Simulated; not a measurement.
# Sc4Pt6Si4, a composed functional: a self-consistent calculation at fixed positions

Program: an electronic-structure code (development build), plane waves with its own PAW datasets. The cell is strained, with displaced atoms. It was generated, and needn't be a real material.

## Input

Lengths are in Å, energies in eV and positions fractional. Keys for the starting density, mixing and convergence are left out.

```yaml
crystal:
  lattice:
    - [6.239153, 0.223905, 0.019723]
    - [0.30613, 8.788279, -0.118319]
    - [0.012527, -0.054965, 3.867098]
  atoms:
    - { symbol: Sc, position: [0.392145, 0.166824, 0.008198] }
    - { symbol: Sc, position: [0.623371, 0.830867, 0.020502] }
    - { symbol: Sc, position: [0.898862, 0.321617, 0.003216] }
    - { symbol: Sc, position: [0.115077, 0.671715, 0.990857] }
    - { symbol: Pt, position: [0.188724, 0.436877, 0.536295] }
    - { symbol: Pt, position: [0.787381, 0.559748, 0.507405] }
    - { symbol: Pt, position: [0.678755, 0.076917, 0.488356] }
    - { symbol: Pt, position: [0.309748, 0.921681, 0.509968] }
    - { symbol: Pt, position: [0.997362, 0.996587, 0.992438] }
    - { symbol: Pt, position: [0.500657, 0.500502, 0.013617] }
    - { symbol: Si, position: [0.071753, 0.177003, 0.494976] }
    - { symbol: Si, position: [0.917848, 0.847925, 0.501156] }
    - { symbol: Si, position: [0.579628, 0.357191, 0.527265] }
    - { symbol: Si, position: [0.416245, 0.669041, 0.496642] }
kpoints:
  mp_grid: { grid: [3, 2, 5], shift: [0.0, 0.0, 0.5] }
magnetization:
  spin_polarized: false
scf:
  occupations: { method: fermi_dirac }
  lower_state_search: "off"
hamiltonian:
  pseudopotentials: { kind: paw }
  xc:
    exchange: { pbe: { weight: 1.0, kappa: 0.628, mu: 0.1223 } }
    correlation: pbesol
basis:
  ecutwfc: 420
```

## Result

- Free energy: -85215.1719 eV per cell, -6086.7980 eV per atom (its zero depends on the PAW datasets)
- Energy extrapolated to zero smearing: -85215.1262 eV per cell
- Valence electrons: 168
- k-points at the start of the run: 16
- Spin: not polarised

Electrons near each atom are the smooth valence density's integral over a sphere (radii in Å: Sc 1.40, Pt 1.40, Si 1.40). The spheres may overlap, only waves up to 11 Å⁻¹ are summed, and the values aren't ionic charges.

| Atom | Electrons |
|---|---|
| Sc 1 | 9.73 |
| Sc 2 | 9.78 |
| Sc 3 | 9.89 |
| Sc 4 | 9.81 |
| Pt 5 | 17.27 |
| Pt 6 | 17.34 |
| Pt 7 | 17.26 |
| Pt 8 | 17.29 |
| Pt 9 | 17.36 |
| Pt 10 | 17.52 |
| Si 11 | 3.86 |
| Si 12 | 4.01 |
| Si 13 | 4.35 |
| Si 14 | 4.19 |

Long-wave Fourier components of the smooth valence density, as its integral over the cell times exp(-iG·r), in electrons:

| h k l | d, Å | Re | Im |
|---|---|---|---|
| 0 1 0 | 8.769 | -0.98 | 0.13 |
| 1 0 0 | 6.227 | -2.37 | 0.75 |
| 1 1 0 | 5.256 | 4.95 | -0.84 |
| 1 -1 0 | 4.916 | 0.96 | 0.68 |
| 0 2 0 | 4.385 | 42.1 | 1.20 |
| 0 0 1 | 3.866 | -2.77 | 2.09 |
| 1 2 0 | 3.711 | 15.7 | 4.28 |
| 0 1 -1 | 3.575 | 1.24 | 2.73 |
| 0 1 1 | 3.501 | 1.74 | -2.39 |
| 1 -2 0 | 3.471 | -18.3 | -2.07 |
| 1 0 1 | 3.296 | 6.84 | 3.43 |
| 1 0 -1 | 3.273 | -1.13 | -3.94 |
| 1 1 -1 | 3.130 | 23.8 | 3.45 |
| 2 0 0 | 3.114 | -3.96 | -3.82 |

This state isn't known to be the ground state.
